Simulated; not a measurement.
# KCoF3, a composed functional: a self-consistent calculation at fixed positions

Program: an electronic-structure code (development build), plane waves with its own PAW datasets. The cell is a known structure type with other elements put in, at an estimated volume. It was generated, and needn't be a real material.

## Input

Lengths are in Å, energies in eV and positions fractional. Keys for the starting density, mixing and convergence are left out.

```yaml
crystal:
  lattice:
    - [3.961045, 0.0, 0.0]
    - [0.0, 3.961045, 0.0]
    - [0.0, 0.0, 3.961045]
  atoms:
    - { symbol: K, position: [0.5, 0.5, 0.5] }
    - { symbol: Co, position: [0.0, 0.0, 0.0], spin: 3.0 }
    - { symbol: F, position: [0.5, 0.0, 0.0] }
    - { symbol: F, position: [0.0, 0.5, 0.0] }
    - { symbol: F, position: [0.0, 0.0, 0.5] }
kpoints:
  mp_grid: { grid: [5, 5, 5], shift: [0, 0, 0] }
magnetization:
  spin_polarized: true
scf:
  occupations: { method: methfessel_paxton, width: 0.1829 }
hamiltonian:
  pseudopotentials: { kind: paw }
  xc: { exchange: pbesol, correlation: pbesol, exx: { coeff: 0.439 } }
basis:
  ecutwfc: 420
```

## Result

- Free energy: -9055.3737 eV per cell, -1811.0747 eV per atom (its zero depends on the PAW datasets)
- Energy extrapolated to zero smearing: -9055.3737 eV per cell
- Valence electrons: 47
- k-points at the start of the run: 10
- Spin: collinear
- Total spin moment of the cell: about 3.0 μB

Electrons near each atom are the smooth valence density's integral over a sphere (radii in Å: K 1.40, Co 1.39, F 0.96). The spheres may overlap, only waves up to 11 Å⁻¹ are summed, and the values aren't ionic charges. The spin moments are the program's own, from other spheres that don't overlap.

| Atom | Electrons | Spin moment, μB |
|---|---|---|
| K 1 | 7.85 | 0.00 |
| Co 2 | 16.75 | 2.67 |
| F 3 | 6.82 | 0.05 |
| F 4 | 6.82 | 0.05 |
| F 5 | 6.82 | 0.05 |

Long-wave Fourier components of the smooth valence density, as its integral over the cell times exp(-iG·r), in electrons:

| h k l | d, Å | Re | Im |
|---|---|---|---|
| 0 0 1 | 3.961 | 13.8 | 0.00 |
| 0 1 0 | 3.961 | 13.8 | 0.00 |
| 1 0 0 | 3.961 | 13.8 | 0.00 |
| 0 1 1 | 2.801 | 11.4 | 0.00 |
| 0 1 -1 | 2.801 | 11.4 | 0.00 |
| 1 0 1 | 2.801 | 11.4 | 0.00 |
| 1 0 -1 | 2.801 | 11.4 | 0.00 |
| 1 1 0 | 2.801 | 11.4 | 0.00 |
| 1 -1 0 | 2.801 | 11.4 | 0.00 |
| 1 1 1 | 2.287 | -6.82 | 0.00 |
| 1 1 -1 | 2.287 | -6.82 | 0.00 |
| 1 -1 1 | 2.287 | -6.82 | 0.00 |
| 1 -1 -1 | 2.287 | -6.77 | 0.00 |
| 0 0 2 | 1.980 | 24.4 | 0.00 |

This state isn't known to be the ground state.
